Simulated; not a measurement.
# Tm2Ga6, PBE +U: a self-consistent calculation at fixed positions

Program: an electronic-structure code (development build), plane waves with its own PAW datasets. The cell matches entry 1522288 of the Crystallography Open Database, at 1.023 times its volume per atom.

## Input

Lengths are in Å, energies in eV and positions fractional. Keys for the starting density, mixing and convergence are left out.

```yaml
crystal:
  lattice:
    - [4.22038846, 0.0, 4.22038846]
    - [0.0, 4.22038846, 0.0]
    - [4.22038846, 0.0, -4.22038846]
  atoms:
    - { symbol: Tm, position: [0.0, 0.0, 0.0], spin: 2.0 }
    - { symbol: Tm, position: [0.5, 0.0, 0.5], spin: 2.0 }
    - { symbol: Ga, position: [0.25, 0.5, 0.75] }
    - { symbol: Ga, position: [0.75, 0.5, 0.25] }
    - { symbol: Ga, position: [0.0, 0.0, 0.5] }
    - { symbol: Ga, position: [0.5, 0.0, 0.0] }
    - { symbol: Ga, position: [0.25, 0.5, 0.25] }
    - { symbol: Ga, position: [0.75, 0.5, 0.75] }
kpoints:
  mp_grid: { grid: [3, 4, 3], shift: [0.0, 0.5, 0.0] }
magnetization:
  spin_polarized: true
scf:
  occupations: { method: fermi_dirac, width: 0.0113 }
hamiltonian:
  pseudopotentials: { kind: paw }
  xc: pbe
  hubbard:
    projectors: all-electron-ortho-atomic
    sites: [{ species: Tm, l: f, u: 3.95, j: 0.63 }]
basis:
  ecutwfc: 420
```

## Result

- Free energy: -48523.7115 eV per cell, -6065.4639 eV per atom (its zero depends on the PAW datasets)
- Energy extrapolated to zero smearing: -48523.7079 eV per cell
- Valence electrons: 124
- k-points at the start of the run: 18 (the crystal's symmetry wasn't imposed)
- Spin: collinear
- Total spin moment of the cell: about 3.3 μB

Electrons near each atom are the smooth valence density's integral over a sphere (radii in Å: Tm 1.40, Ga 1.40). The spheres may overlap, only waves up to 11 Å⁻¹ are summed, and the values aren't ionic charges. The spin moments are the program's own, from other spheres that don't overlap.

| Atom | Electrons | Spin moment, μB |
|---|---|---|
| Tm 1 | 20.91 | 1.60 |
| Tm 2 | 20.91 | 1.61 |
| Ga 3 | 11.94 | 0.00 |
| Ga 4 | 11.94 | 0.00 |
| Ga 5 | 11.93 | 0.01 |
| Ga 6 | 11.93 | 0.01 |
| Ga 7 | 11.94 | 0.00 |
| Ga 8 | 11.94 | 0.00 |

Long-wave Fourier components of the smooth valence density, as its integral over the cell times exp(-iG·r), in electrons:

| h k l | d, Å | Re | Im |
|---|---|---|---|
| 0 1 0 | 4.220 | 15.8 | 0.00 |
| 1 0 1 | 4.220 | 15.8 | 0.00 |
| 1 0 -1 | 4.220 | 15.8 | 0.00 |
| 0 0 2 | 2.984 | 13.1 | 0.00 |
| 1 1 1 | 2.984 | 13.1 | 0.00 |
| 1 1 -1 | 2.984 | 13.1 | 0.00 |
| 1 -1 1 | 2.984 | 13.1 | 0.00 |
| 1 -1 -1 | 2.984 | 13.1 | 0.00 |
| 2 0 0 | 2.984 | 13.1 | 0.00 |
| 0 1 2 | 2.437 | 75.1 | 0.00 |
| 0 1 -2 | 2.437 | 75.1 | 0.00 |
| 2 1 0 | 2.437 | 75.1 | 0.00 |
| 2 -1 0 | 2.437 | 75.1 | 0.00 |
| 0 2 0 | 2.110 | 67.4 | 0.00 |

This state isn't known to be the ground state. An open f shell has many self-consistent states, and a run often ends in a higher one.
